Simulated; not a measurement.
# CoS4Mo2, r2SCAN: a self-consistent calculation at fixed positions

Program: an electronic-structure code (development build), plane waves with its own PAW datasets. The cell is a slab in vacuum. It was generated, and needn't be a real material.

## Input

Lengths are in Å, energies in eV and positions fractional. Keys for the starting density, mixing and convergence are left out.

```yaml
crystal:
  lattice:
    - [6.382188, 0.0, 0.0]
    - [-2.433438, 5.572013, 0.0]
    - [0.0, 0.0, 12.576615]
  atoms:
    - { symbol: Co, position: [0.958598, 0.958574, 0.110104], spin: 3.0 }
    - { symbol: S, position: [0.600571, 0.956008, 0.208073] }
    - { symbol: S, position: [0.249173, 0.991444, 0.030782] }
    - { symbol: S, position: [0.108649, 0.375866, 0.135543] }
    - { symbol: S, position: [0.68056, 0.520759, 0.096954] }
    - { symbol: Mo, position: [0.40842, 0.229058, 0.190214], spin: 2.0 }
    - { symbol: Mo, position: [0.445302, 0.676898, 0.074558], spin: 2.0 }
kpoints:
  mp_grid: { grid: [3, 3, 1], shift: [0.5, 0.0, 0.0] }
magnetization:
  spin_polarized: true
scf:
  occupations: { method: fermi_dirac }
hamiltonian:
  pseudopotentials: { kind: paw }
  xc: r2scan
basis:
  ecutwfc: 500
```

## Result

- Free energy: -18688.5876 eV per cell, -2669.7982 eV per atom (its zero depends on the PAW datasets)
- Energy extrapolated to zero smearing: -18688.5393 eV per cell
- Valence electrons: 69
- k-points at the start of the run: 5
- Spin: collinear
- Total spin moment of the cell: about 1.2 μB

Electrons near each atom are the smooth valence density's integral over a sphere (radii in Å: Co 1.39, S 1.32, Mo 1.40). The spheres may overlap, only waves up to 11 Å⁻¹ are summed, and the values aren't ionic charges. The spin moments are the program's own, from other spheres that don't overlap.

| Atom | Electrons | Spin moment, μB |
|---|---|---|
| Co 1 | 16.58 | -1.92 |
| S 2 | 5.44 | -0.02 |
| S 3 | 5.52 | -0.06 |
| S 4 | 5.42 | -0.06 |
| S 5 | 5.78 | -0.05 |
| Mo 6 | 12.64 | 1.19 |
| Mo 7 | 12.90 | 0.78 |

Long-wave Fourier components of the smooth valence density, as the integral over the cell of the density times exp(-iG·r), in electrons:

| h k l | d, Å | Re | Im |
|---|---|---|---|
| 0 0 1 | 12.577 | 45.4 | -43.4 |
| 0 0 2 | 6.288 | 2.63 | -47.3 |
| 1 0 0 | 5.849 | -7.84 | -6.95 |
| 0 1 0 | 5.572 | 12.5 | 1.67 |
| 1 0 1 | 5.303 | -4.73 | 1.19 |
| 1 0 -1 | 5.303 | 1.19 | -11.2 |
| 1 -1 0 | 5.207 | 20.0 | 0.78 |
| 0 1 1 | 5.094 | 3.16 | -1.85 |
| 0 1 -1 | 5.094 | 11.1 | 15.0 |
| 1 -1 1 | 4.811 | 14.6 | -10.4 |
| 1 -1 -1 | 4.811 | 15.3 | 14.8 |
| 1 0 2 | 4.283 | 2.56 | -1.34 |
| 1 0 -2 | 4.283 | 7.45 | -1.65 |
| 0 0 3 | 4.192 | -18.3 | -23.6 |

This state isn't known to be the ground state.
